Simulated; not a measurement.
# Rh2MnSn, a composed functional: a self-consistent calculation at fixed positions

Program: an electronic-structure code (development build), plane waves with its own PAW datasets. The cell is strained, with displaced atoms. It was generated, and needn't be a real material.

## Input

Lengths are in Å, energies in eV and positions fractional. Keys for the starting density, mixing and convergence are left out.

```yaml
crystal:
  lattice:
    - [0.034976, 3.059644, 3.007598]
    - [2.988557, 0.007525, 3.035049]
    - [3.013352, 3.11189, -0.01727]
  atoms:
    - { symbol: Rh, position: [0.288171, 0.231862, 0.227756], spin: 1.0 }
    - { symbol: Rh, position: [0.737931, 0.728146, 0.740838], spin: 1.0 }
    - { symbol: Mn, position: [0.013263, 0.972244, 0.994991], spin: 4.5 }
    - { symbol: Sn, position: [0.452362, 0.589347, 0.527705] }
kpoints:
  mp_grid: { grid: [3, 3, 3], shift: [0, 0, 0] }
magnetization:
  spin_polarized: true
scf:
  occupations: { method: fermi_dirac, width: 0.0763 }
hamiltonian:
  pseudopotentials: { kind: paw }
  xc:
    exchange: pbe
    correlation: pbe
    exx: { coeff: 0.307, omega: 0.129 }
basis:
  ecutwfc: 420
```

## Result

The hybrid ran on the mesh above. Its free energy and density were then corrected to a 5×5×5 mesh, by adding the change that a PBE run showed between the two meshes.

- Free energy: -22738.4696 eV per cell, -5684.6174 eV per atom (its zero depends on the PAW datasets)
- Valence electrons: 63
- k-points at the start of the run: 14
- Spin: collinear
- Total spin moment of the cell: about 5.4 μB

Electrons near each atom are the smooth valence density's integral over a sphere (radii in Å: Rh 1.40, Mn 1.40, Sn 1.40). The spheres may overlap, only waves up to 11 Å⁻¹ are summed, and the values aren't ionic charges. The spin moments are the program's own, from other spheres that don't overlap.

| Atom | Electrons | Spin moment, μB |
|---|---|---|
| Rh 1 | 16.78 | 0.56 |
| Rh 2 | 16.80 | 0.57 |
| Mn 3 | 14.64 | 4.08 |
| Sn 4 | 13.08 | -0.01 |

Long-wave Fourier components of the smooth valence density, as its integral over the cell times exp(-iG·r), in electrons:

| h k l | d, Å | Re | Im |
|---|---|---|---|
| 0 0 1 | 3.535 | 3.20 | 2.07 |
| 1 1 1 | 3.510 | 5.96 | 5.74 |
| 0 1 0 | 3.498 | 3.07 | 6.82 |
| 1 0 0 | 3.456 | -1.33 | -3.31 |
| 1 0 1 | 3.081 | -3.10 | 0.12 |
| 1 1 0 | 3.030 | -3.07 | -2.15 |
| 0 1 1 | 2.983 | -4.78 | -8.18 |
| 0 1 -1 | 2.176 | 28.5 | -0.61 |
| 1 1 2 | 2.165 | 27.2 | 1.53 |
| 2 1 1 | 2.145 | 27.8 | 0.41 |
| 1 2 1 | 2.130 | 24.6 | 1.47 |
| 1 -1 0 | 2.122 | 25.4 | -0.74 |
| 1 0 -1 | 2.122 | 27.0 | -0.91 |
| 1 0 2 | 1.867 | 3.24 | 0.19 |

This state isn't known to be the ground state.
